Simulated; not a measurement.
# Nb2P2O8, PBE: a self-consistent calculation at fixed positions

Program: an electronic-structure code (development build), plane waves with its own PAW datasets. The cell is disordered. It was generated, and needn't be a real material.

## Input

Lengths are in Å, energies in eV and positions fractional. Keys for the starting density, mixing and convergence are left out.

```yaml
crystal:
  lattice:
    - [4.214519, -0.134208, -0.066967]
    - [-0.052491, 5.34275, 1.225907]
    - [-0.20018, -0.535734, 5.318064]
  atoms:
    - { symbol: Nb, position: [0.057059, 0.688285, 0.139422] }
    - { symbol: Nb, position: [0.898185, 0.330656, 0.613036] }
    - { symbol: P, position: [0.666414, 0.117731, 0.187497] }
    - { symbol: P, position: [0.427321, 0.459969, 0.865924] }
    - { symbol: O, position: [0.372863, 0.882521, 0.58529] }
    - { symbol: O, position: [0.380806, 0.245605, 0.432186] }
    - { symbol: O, position: [0.554613, 0.481639, 0.231816] }
    - { symbol: O, position: [0.612774, 0.826565, 0.862812] }
    - { symbol: O, position: [0.084201, 0.027508, 0.376234] }
    - { symbol: O, position: [0.10417, 0.237292, 0.067284] }
    - { symbol: O, position: [0.332871, 0.042262, 0.915827] }
    - { symbol: O, position: [0.582603, 0.765919, 0.352373] }
kpoints:
  mp_grid: { grid: [4, 4, 4], shift: [0.5, 0.5, 0.0] }
magnetization:
  spin_polarized: false
scf:
  occupations: { method: fermi_dirac }
  lower_state_search: "off"
hamiltonian:
  pseudopotentials: { kind: paw }
  xc: pbe
basis:
  ecutwfc: 420
```

## Result

- Free energy: -15126.9718 eV per cell, -1260.5810 eV per atom (its zero depends on the PAW datasets)
- Energy extrapolated to zero smearing: -15126.8432 eV per cell
- Valence electrons: 84
- k-points at the start of the run: 32
- Spin: not polarised

Electrons near each atom are the smooth valence density's integral over a sphere (radii in Å: Nb 1.40, P 1.39, O 0.95). The spheres may overlap, only waves up to 11 Å⁻¹ are summed, and the values aren't ionic charges.

| Atom | Electrons |
|---|---|
| Nb 1 | 11.03 |
| Nb 2 | 11.09 |
| P 3 | 4.97 |
| P 4 | 4.83 |
| O 5 | 5.41 |
| O 6 | 5.57 |
| O 7 | 5.64 |
| O 8 | 5.51 |
| O 9 | 5.59 |
| O 10 | 5.62 |
| O 11 | 5.53 |
| O 12 | 5.54 |

Long-wave Fourier components of the smooth valence density, as its integral over the cell times exp(-iG·r), in electrons:

| h k l | d, Å | Re | Im |
|---|---|---|---|
| 0 1 0 | 5.435 | 3.01 | -2.65 |
| 0 0 1 | 5.301 | -0.52 | -9.98 |
| 1 0 0 | 4.209 | -2.67 | -6.20 |
| 0 1 1 | 4.053 | 2.72 | 9.04 |
| 0 1 -1 | 3.581 | -5.08 | 2.45 |
| 1 -1 0 | 3.391 | -0.15 | -1.03 |
| 1 0 -1 | 3.371 | 4.12 | -0.06 |
| 1 1 0 | 3.268 | -5.33 | -14.2 |
| 1 0 1 | 3.227 | 0.42 | -5.47 |
| 1 -1 -1 | 3.015 | 8.19 | 9.25 |
| 1 1 1 | 2.832 | 3.83 | 2.36 |
| 1 1 -1 | 2.734 | -12.4 | 12.5 |
| 1 -1 1 | 2.720 | -3.57 | -10.9 |
| 0 2 0 | 2.717 | -8.91 | 5.17 |

This state isn't known to be the ground state.
